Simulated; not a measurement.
# CaSnB2O6, PBE: a self-consistent calculation at fixed positions

Program: an electronic-structure code (development build), plane waves with its own PAW datasets. The cell is strained, with displaced atoms. It was generated, and needn't be a real material.

## Input

Lengths are in Å, energies in eV and positions fractional. Keys for the starting density, mixing and convergence are left out.

```yaml
crystal:
  lattice:
    - [2.389662, 4.217415, 0.023024]
    - [-2.42606, 4.23843, 0.063719]
    - [-2.458828, 1.475068, 5.303408]
  atoms:
    - { symbol: Ca, position: [0.99211, 0.007688, 0.993695] }
    - { symbol: Sn, position: [0.500617, 0.01512, 0.497906] }
    - { symbol: B, position: [0.237763, 0.515001, 0.724545] }
    - { symbol: B, position: [0.772273, 0.478598, 0.277758] }
    - { symbol: O, position: [0.490949, 0.232322, 0.728289] }
    - { symbol: O, position: [0.258499, 0.788708, 0.721685] }
    - { symbol: O, position: [0.94074, 0.543742, 0.730208] }
    - { symbol: O, position: [0.497692, 0.780447, 0.281085] }
    - { symbol: O, position: [0.717673, 0.217358, 0.27144] }
    - { symbol: O, position: [0.045111, 0.45462, 0.269585] }
kpoints:
  mp_grid: { grid: [5, 5, 4], shift: [0.0, 0.0, 0.0] }
magnetization:
  spin_polarized: false
scf:
  occupations: { method: gaussian, width: 0.1416 }
  lower_state_search: "off"
hamiltonian:
  pseudopotentials: { kind: paw }
  xc: pbe
basis:
  ecutwfc: 420
```

## Result

- Free energy: -11565.9692 eV per cell, -1156.5969 eV per atom (its zero depends on the PAW datasets)
- Energy extrapolated to zero smearing: -11565.9692 eV per cell
- Valence electrons: 66
- k-points at the start of the run: 51
- Spin: not polarised

Electrons near each atom are the smooth valence density's integral over a sphere (radii in Å: Ca 1.40, Sn 1.40, B 1.15, O 0.95). The spheres may overlap, only waves up to 11 Å⁻¹ are summed, and the values aren't ionic charges.

| Atom | Electrons |
|---|---|
| Ca 1 | 8.56 |
| Sn 2 | 12.81 |
| B 3 | 5.74 |
| B 4 | 5.48 |
| O 5 | 6.00 |
| O 6 | 5.90 |
| O 7 | 5.93 |
| O 8 | 5.88 |
| O 9 | 5.90 |
| O 10 | 6.03 |

Long-wave Fourier components of the smooth valence density, as the integral over the cell of the density times exp(-iG·r), in electrons:

| h k l | d, Å | Re | Im |
|---|---|---|---|
| 0 0 1 | 5.267 | -8.93 | 0.20 |
| 0 1 1 | 4.084 | -4.82 | -0.02 |
| 1 1 0 | 4.063 | -5.22 | 0.99 |
| 1 0 0 | 4.027 | -4.42 | 0.33 |
| 1 1 1 | 3.760 | 7.04 | 0.11 |
| 1 0 -1 | 3.694 | 6.63 | -0.38 |
| 0 1 0 | 3.670 | 6.83 | -1.37 |
| 0 1 2 | 2.914 | 21.0 | 0.13 |
| 1 0 1 | 2.861 | 21.8 | 1.14 |
| 1 1 -1 | 2.857 | 20.4 | -0.99 |
| 0 0 2 | 2.634 | -13.4 | 0.72 |
| 1 1 2 | 2.557 | 2.09 | 0.22 |
| 1 0 -2 | 2.524 | 1.30 | 0.53 |
| 0 1 -1 | 2.495 | 0.94 | 0.14 |

This state isn't known to be the ground state.
